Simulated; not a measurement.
# Pd3Gd3Mg3, PBE: a self-consistent calculation at fixed positions

Program: an electronic-structure code (development build), plane waves with its own PAW datasets. The cell is disordered. It was generated, and needn't be a real material.

## Input

Lengths are in Å, energies in eV and positions fractional. Keys for the starting density, mixing and convergence are left out.

```yaml
crystal:
  lattice:
    - [6.414627, -0.331218, -0.061867]
    - [0.076123, 5.358722, 0.465092]
    - [-0.424794, -0.42241, 5.735391]
  atoms:
    - { symbol: Pd, position: [0.857201, 0.71459, 0.57226] }
    - { symbol: Pd, position: [0.226712, 0.169281, 0.677925] }
    - { symbol: Gd, position: [0.782672, 0.284527, 0.289414] }
    - { symbol: Gd, position: [0.565038, 0.785483, 0.123964] }
    - { symbol: Gd, position: [0.251683, 0.321614, 0.158397] }
    - { symbol: Pd, position: [0.607106, 0.038036, 0.683395] }
    - { symbol: Mg, position: [0.207947, 0.705494, 0.799012] }
    - { symbol: Mg, position: [0.490123, 0.517455, 0.570652] }
    - { symbol: Mg, position: [0.179598, 0.834161, 0.355091] }
kpoints:
  mp_grid: { grid: [3, 4, 3], shift: [0.0, 0.5, 0.5] }
magnetization:
  spin_polarized: false
scf:
  occupations: { method: fermi_dirac }
  lower_state_search: "off"
hamiltonian:
  pseudopotentials: { kind: paw }
  xc: pbe
basis:
  ecutwfc: 420
```

## Result

- Free energy: -54665.2289 eV per cell, -6073.9143 eV per atom (its zero depends on the PAW datasets)
- Energy extrapolated to zero smearing: -54664.0271 eV per cell
- Valence electrons: 138
- k-points at the start of the run: 18
- Spin: not polarised

Electrons near each atom are the smooth valence density's integral over a sphere (radii in Å: Pd 1.40, Gd 1.40, Mg 1.40). The spheres may overlap, only waves up to 11 Å⁻¹ are summed, and the values aren't ionic charges.

| Atom | Electrons |
|---|---|
| Pd 1 | 17.39 |
| Pd 2 | 17.35 |
| Gd 3 | 15.98 |
| Gd 4 | 16.02 |
| Gd 5 | 16.03 |
| Pd 6 | 17.31 |
| Mg 7 | 9.28 |
| Mg 8 | 9.35 |
| Mg 9 | 9.25 |

Long-wave Fourier components of the smooth valence density, as its integral over the cell times exp(-iG·r), in electrons:

| h k l | d, Å | Re | Im |
|---|---|---|---|
| 1 0 0 | 6.399 | -14.4 | -4.88 |
| 0 0 1 | 5.748 | -23.2 | 3.07 |
| 0 1 0 | 5.375 | 6.24 | 1.45 |
| 1 0 -1 | 4.455 | -15.1 | -9.46 |
| 1 -1 0 | 4.193 | 5.85 | 3.08 |
| 1 0 1 | 4.117 | -1.28 | -14.0 |
| 1 1 0 | 4.042 | -16.9 | 1.82 |
| 0 1 1 | 3.944 | -9.09 | 11.3 |
| 0 1 -1 | 3.909 | 5.14 | -16.3 |
| 1 -1 -1 | 3.487 | -14.2 | 18.7 |
| 1 1 -1 | 3.376 | 11.0 | 8.18 |
| 1 -1 1 | 3.297 | 5.75 | 25.6 |
| 1 1 1 | 3.241 | -19.4 | -20.3 |
| 2 0 0 | 3.199 | -29.0 | -15.3 |

This state isn't known to be the ground state.
